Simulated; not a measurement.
# Ca12S11P, r2SCAN: a self-consistent calculation at fixed positions

Program: an electronic-structure code (development build), plane waves with its own PAW datasets. The cell is a crystal's, with a point defect. It was generated, and needn't be a real material.

## Input

Lengths are in Å, energies in eV and positions fractional. Keys for the starting density, mixing and convergence are left out.

```yaml
crystal:
  lattice:
    - [0.0, 5.65075353, 5.65075353]
    - [5.65075353, 0.0, 5.65075353]
    - [8.47613029, 8.47613029, 0.0]
  atoms:
    - { symbol: Ca, position: [0.0, 0.0, 0.0], spin: 0.6 }
    - { symbol: Ca, position: [0.0, 0.0, 0.333333333], spin: 0.6 }
    - { symbol: Ca, position: [0.000989817, 0.000989817, 0.666006789], spin: 0.6 }
    - { symbol: Ca, position: [0.000989817, 0.499010183, 0.000659878], spin: 0.6 }
    - { symbol: Ca, position: [0.0, 0.5, 0.333333333], spin: 0.6 }
    - { symbol: Ca, position: [0.000989817, 0.499010183, 0.666006789], spin: 0.6 }
    - { symbol: Ca, position: [0.499010183, 0.000989817, 0.000659878], spin: 0.6 }
    - { symbol: Ca, position: [0.5, 0.0, 0.333333333], spin: 0.6 }
    - { symbol: Ca, position: [0.499010183, 0.000989817, 0.666006789], spin: 0.6 }
    - { symbol: Ca, position: [0.499010183, 0.499010183, 0.000659878], spin: 0.6 }
    - { symbol: Ca, position: [0.5, 0.5, 0.333333333], spin: 0.6 }
    - { symbol: Ca, position: [0.5, 0.5, 0.666666667], spin: 0.6 }
    - { symbol: S, position: [0.25, 0.25, 0.166666667], spin: 0.6 }
    - { symbol: S, position: [0.25, 0.25, 0.5], spin: 0.6 }
    - { symbol: S, position: [0.25, 0.25, 0.833333333], spin: 0.6 }
    - { symbol: S, position: [0.25, 0.75, 0.166666667], spin: 0.6 }
    - { symbol: S, position: [0.25, 0.75, 0.5], spin: 0.6 }
    - { symbol: S, position: [0.25, 0.75, 0.833333333], spin: 0.6 }
    - { symbol: S, position: [0.75, 0.25, 0.166666667], spin: 0.6 }
    - { symbol: S, position: [0.75, 0.25, 0.5], spin: 0.6 }
    - { symbol: S, position: [0.75, 0.25, 0.833333333], spin: 0.6 }
    - { symbol: S, position: [0.75, 0.75, 0.166666667], spin: 0.6 }
    - { symbol: S, position: [0.75, 0.75, 0.5], spin: 0.6 }
    - { symbol: P, position: [0.75, 0.75, 0.833333333], spin: 0.89 }
kpoints:
  mp_grid: { grid: [3, 3, 2], shift: [0.5, 0.5, 0.5] }
magnetization:
  spin_polarized: true
scf:
  occupations: { method: fermi_dirac, width: 0.0225 }
  lower_state_search: "off"
hamiltonian:
  pseudopotentials: { kind: paw }
  xc: r2scan
basis:
  ecutwfc: 500
```

## Result

- Free energy: -32638.4579 eV per cell, -1359.9357 eV per atom (its zero depends on the PAW datasets)
- Valence electrons: 191
- Spin: collinear
- Total spin moment of the cell: about 1.0 μB

Electrons near each atom are the smooth valence density's integral over a sphere (radii in Å: Ca 1.40, S 1.32, P 1.39). The spheres may overlap, only waves up to 11 Å⁻¹ are summed, and the values aren't ionic charges. The spin moments are the program's own, from other spheres that don't overlap.

| Atom | Electrons | Spin moment, μB |
|---|---|---|
| Ca 1 | 8.46 | 0.00 |
| Ca 2 | 8.46 | 0.00 |
| Ca 3 | 8.47 | 0.03 |
| Ca 4 | 8.48 | 0.00 |
| Ca 5 | 8.46 | 0.00 |
| Ca 6 | 8.48 | 0.00 |
| Ca 7 | 8.48 | 0.00 |
| Ca 8 | 8.46 | 0.00 |
| Ca 9 | 8.48 | 0.00 |
| Ca 10 | 8.47 | 0.03 |
| Ca 11 | 8.46 | 0.00 |
| Ca 12 | 8.46 | 0.00 |
| S 13 | 5.45 | 0.01 |
| S 14 | 5.45 | 0.01 |
| S 15 | 5.44 | 0.00 |
| S 16 | 5.44 | 0.02 |
| S 17 | 5.44 | 0.02 |
| S 18 | 5.44 | 0.02 |
| S 19 | 5.44 | 0.02 |
| S 20 | 5.44 | 0.02 |
| S 21 | 5.44 | 0.02 |
| S 22 | 5.44 | 0.00 |
| S 23 | 5.44 | 0.00 |
| P 24 | 4.48 | 0.49 |

Long-wave Fourier components of the smooth valence density, as its integral over the cell times exp(-iG·r), in electrons:

| h k l | d, Å | Re | Im |
|---|---|---|---|
| 0 0 1 | 9.787 | -0.59 | -1.02 |
| 1 1 1 | 6.921 | 0.62 | 1.07 |
| 0 1 0 | 6.525 | 0.00 | -1.32 |
| 1 0 0 | 6.525 | 0.00 | -1.32 |
| 0 1 1 | 6.525 | 1.01 | -0.58 |
| 1 0 1 | 6.525 | 1.01 | -0.58 |
| 1 1 0 | 5.651 | 0.86 | 0.00 |
| 1 1 2 | 5.651 | -0.67 | 1.16 |
| 0 0 2 | 4.894 | 0.64 | -1.12 |
| 0 1 -1 | 4.748 | -0.99 | -0.57 |
| 1 0 -1 | 4.748 | -0.99 | -0.57 |
| 0 1 2 | 4.748 | 0.85 | 0.49 |
| 1 0 2 | 4.748 | 0.85 | 0.49 |
| 1 -1 0 | 3.996 | -1.08 | 0.00 |

This state isn't known to be the ground state.
